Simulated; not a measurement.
# Cs2MoCl6, RPBE: a self-consistent calculation at fixed positions

Program: an electronic-structure code (development build), plane waves with its own PAW datasets. The cell is a slab in vacuum. It was generated, and needn't be a real material.

## Input

Lengths are in Å, energies in eV and positions fractional. Keys for the starting density, mixing and convergence are left out.

```yaml
crystal:
  lattice:
    - [7.201062, 0.0, 0.0]
    - [3.516087, 6.251641, 0.0]
    - [0.0, 0.0, 21.64967868]
  atoms:
    - { symbol: Cs, position: [0.329111, 0.38325, 0.46623481], spin: 0.0 }
    - { symbol: Cs, position: [0.058855, 0.007599, 0.60738447], spin: 0.0 }
    - { symbol: Mo, position: [0.06098, 0.975113, 0.39261553], spin: 2.0 }
    - { symbol: Cl, position: [0.857329, 0.353146, 0.45710681], spin: 0.0 }
    - { symbol: Cl, position: [0.843099, 0.925378, 0.45589131], spin: 0.0 }
    - { symbol: Cl, position: [0.586566, 0.012453, 0.59210777], spin: 0.0 }
    - { symbol: Cl, position: [0.488597, 0.556557, 0.59916721], spin: 0.0 }
    - { symbol: Cl, position: [0.356416, 0.876854, 0.46195599], spin: 0.0 }
    - { symbol: Cl, position: [0.031054, 0.53946, 0.60083701], spin: 0.0 }
kpoints:
  mp_grid: { grid: [3, 3, 1], shift: [0.0, 0.5, 0.0] }
magnetization:
  spin_polarized: true
scf:
  occupations: { method: cold, width: 0.0741 }
hamiltonian:
  pseudopotentials: { kind: paw }
  xc: rpbe
efield:
  axis: 3
  dipole_correction: true
basis:
  ecutwfc: 420
```

## Result

- Free energy: -22828.9385 eV per cell, -2536.5487 eV per atom (its zero depends on the PAW datasets)
- Energy extrapolated to zero smearing: -22828.9365 eV per cell
- Valence electrons: 74
- k-points at the start of the run: 5
- Spin: collinear
- Total spin moment of the cell: about 2.0 μB

Electrons near each atom are the smooth valence density's integral over a sphere (radii in Å: Cs 1.40, Mo 1.40, Cl 1.28). The spheres may overlap, only waves up to 11 Å⁻¹ are summed, and the values aren't ionic charges. The spin moments are the program's own, from other spheres that don't overlap.

| Atom | Electrons | Spin moment, μB |
|---|---|---|
| Cs 1 | 6.70 | 0.01 |
| Cs 2 | 6.70 | 0.00 |
| Mo 3 | 12.37 | 1.99 |
| Cl 4 | 6.13 | -0.02 |
| Cl 5 | 6.26 | 0.04 |
| Cl 6 | 6.04 | -0.46 |
| Cl 7 | 6.04 | -0.48 |
| Cl 8 | 6.18 | 0.02 |
| Cl 9 | 6.03 | -0.50 |

Long-wave Fourier components of the smooth valence density, as the integral over the cell of the density times exp(-iG·r), in electrons:

| h k l | d, Å | Re | Im |
|---|---|---|---|
| 0 0 1 | 21.650 | -63.3 | 1.76 |
| 0 0 2 | 10.825 | 36.3 | -0.74 |
| 0 0 3 | 7.217 | -5.69 | -3.99 |
| 1 0 0 | 6.277 | 12.0 | -6.03 |
| 0 1 0 | 6.252 | 13.6 | 2.29 |
| 1 1 0 | 6.204 | 14.1 | -0.39 |
| 1 0 1 | 6.028 | -10.6 | -1.43 |
| 1 0 -1 | 6.028 | -7.26 | 10.9 |
| 0 1 1 | 6.006 | -11.7 | -8.39 |
| 0 1 -1 | 6.006 | -9.75 | 5.62 |
| 1 1 1 | 5.964 | -13.4 | -6.27 |
| 1 1 -1 | 5.964 | -8.40 | 6.30 |
| 1 0 2 | 5.430 | 4.08 | 8.13 |
| 1 0 -2 | 5.430 | -1.11 | -11.6 |

This state isn't known to be the ground state.
